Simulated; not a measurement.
# Cr2LuB2, RPBE with spin-orbit coupling: a self-consistent calculation at fixed positions

Program: an electronic-structure code (development build), plane waves with its own PAW datasets. The cell is a known structure type with other elements put in, then strained and with its atoms displaced. It was generated, and needn't be a real material.

## Input

Lengths are in Å, energies in eV and positions fractional. Keys for the starting density, mixing and convergence are left out.

```yaml
crystal:
  lattice:
    - [-0.047709, 3.58135, -0.042092]
    - [3.513589, -0.047709, -0.01295]
    - [1.750127, 1.822686, -4.866207]
  atoms:
    - { symbol: Cr, position: [0.793531, 0.263798, 0.472593], spin: 3, spin_axis: [0.31918, 0.33241, -0.88748] }
    - { symbol: Cr, position: [0.258389, 0.765167, 0.493202], spin: 3, spin_axis: [0.31918, 0.33241, -0.88748] }
    - { symbol: Lu, position: [0.993272, 0.996237, 0.993543] }
    - { symbol: B, position: [0.368865, 0.366548, 0.251195] }
    - { symbol: B, position: [0.615528, 0.627045, 0.767626] }
kpoints:
  mp_grid: { grid: [5, 6, 4], shift: [0.5, 0.0, 0.0] }
magnetization:
  noncollinear: true
  spin_orbit: true
scf:
  occupations: { method: gaussian, width: 0.1144 }
hamiltonian:
  pseudopotentials: { kind: paw_fr }
  xc: rpbe
basis:
  ecutwfc: 420
```

## Result

- Free energy: -21841.5937 eV per cell, -4368.3187 eV per atom (its zero depends on the PAW datasets)
- Energy extrapolated to zero smearing: -21841.5851 eV per cell
- Valence electrons: 59
- k-points at the start of the run: 120
- Spin: spinor wavefunctions, with every site's spin moment under 0.01 μB

Electrons near each atom are the smooth valence density's integral over a sphere (radii in Å: Cr 1.40, Lu 1.40, B 1.15). The spheres may overlap, only waves up to 11 Å⁻¹ are summed, and the values aren't ionic charges.

| Atom | Electrons |
|---|---|
| Cr 1 | 14.07 |
| Cr 2 | 14.03 |
| Lu 3 | 23.01 |
| B 4 | 3.09 |
| B 5 | 2.82 |

Long-wave Fourier components of the smooth valence density, as its integral over the cell times exp(-iG·r), in electrons:

| h k l | d, Å | Re | Im |
|---|---|---|---|
| 0 0 1 | 4.838 | -2.11 | -1.69 |
| 1 0 1 | 3.383 | 14.9 | 1.61 |
| 1 0 0 | 3.332 | 18.1 | 0.28 |
| 0 1 1 | 3.310 | 14.2 | 1.26 |
| 0 1 0 | 3.294 | 16.0 | 0.36 |
| 1 -1 0 | 2.542 | 1.07 | 1.56 |
| 1 1 1 | 2.474 | 0.95 | 4.03 |
| 1 0 2 | 2.425 | 15.7 | 1.77 |
| 0 0 2 | 2.419 | 28.2 | 4.81 |
| 0 1 2 | 2.385 | 17.8 | 1.70 |
| 1 0 -1 | 2.369 | 13.2 | 0.89 |
| 0 1 -1 | 2.366 | 16.8 | -0.33 |
| 1 -1 1 | 2.260 | 28.9 | 1.31 |
| 1 -1 -1 | 2.240 | 28.3 | -2.86 |

This state isn't known to be the ground state.
